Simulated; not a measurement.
# HRb2Cl6, r2SCAN: a self-consistent calculation at fixed positions

Program: an electronic-structure code (development build), plane waves with its own PAW datasets. The cell is a known structure type with other elements put in, then strained and with its atoms displaced. It was generated, and needn't be a real material.

## Input

Lengths are in Å, energies in eV and positions fractional. Keys for the starting density, mixing and convergence are left out.

```yaml
crystal:
  lattice:
    - [0.029625, 4.913162, 4.9145]
    - [4.921499, 0.064349, 4.879777]
    - [4.975214, 4.932153, 0.010634]
  atoms:
    - { symbol: H, position: [0.950488, 0.045196, 0.03696] }
    - { symbol: Rb, position: [0.268525, 0.183017, 0.250875] }
    - { symbol: Rb, position: [0.714781, 0.78125, 0.774827] }
    - { symbol: Cl, position: [0.712877, 0.218983, 0.274407] }
    - { symbol: Cl, position: [0.27494, 0.736165, 0.239825] }
    - { symbol: Cl, position: [0.262089, 0.780951, 0.741313] }
    - { symbol: Cl, position: [0.752392, 0.23148, 0.759062] }
    - { symbol: Cl, position: [0.213436, 0.254418, 0.761644] }
    - { symbol: Cl, position: [0.767309, 0.738681, 0.24332] }
kpoints:
  mp_grid: { grid: [3, 3, 3], shift: [0.0, 0.5, 0.5] }
magnetization:
  spin_polarized: false
scf:
  occupations: { method: fermi_dirac }
  lower_state_search: "off"
hamiltonian:
  pseudopotentials: { kind: paw }
  xc: r2scan
basis:
  ecutwfc: 500
```

## Result

- Free energy: -13078.4656 eV per cell, -1453.1628 eV per atom (its zero depends on the PAW datasets)
- Energy extrapolated to zero smearing: -13078.2099 eV per cell
- Valence electrons: 61
- k-points at the start of the run: 14
- Spin: not polarised

Electrons near each atom are the smooth valence density's integral over a sphere (radii in Å: H 0.66, Rb 1.40, Cl 1.28). The spheres may overlap, only waves up to 11 Å⁻¹ are summed, and the values aren't ionic charges.

| Atom | Electrons |
|---|---|
| H 1 | 0.33 |
| Rb 2 | 7.47 |
| Rb 3 | 7.46 |
| Cl 4 | 6.04 |
| Cl 5 | 6.01 |
| Cl 6 | 6.00 |
| Cl 7 | 6.01 |
| Cl 8 | 6.01 |
| Cl 9 | 6.00 |

Long-wave Fourier components of the smooth valence density, as its integral over the cell times exp(-iG·r), in electrons:

| h k l | d, Å | Re | Im |
|---|---|---|---|
| 1 1 1 | 5.704 | 1.03 | -0.28 |
| 0 0 1 | 5.687 | 1.92 | -0.22 |
| 1 0 0 | 5.659 | -2.28 | 0.16 |
| 0 1 0 | 5.605 | 6.69 | 0.27 |
| 0 1 1 | 4.933 | -0.54 | 0.99 |
| 1 1 0 | 4.892 | -1.60 | -1.98 |
| 1 0 1 | 4.890 | -1.32 | 2.10 |
| 1 1 2 | 3.503 | 1.64 | 0.16 |
| 1 0 -1 | 3.482 | 2.05 | -0.81 |
| 2 1 1 | 3.474 | 1.54 | 1.73 |
| 1 2 1 | 3.465 | 1.21 | 1.41 |
| 1 -1 0 | 3.444 | 0.73 | 1.02 |
| 0 1 -1 | 3.442 | 1.23 | 1.06 |
| 0 1 2 | 2.986 | -1.45 | -0.07 |

This state isn't known to be the ground state.
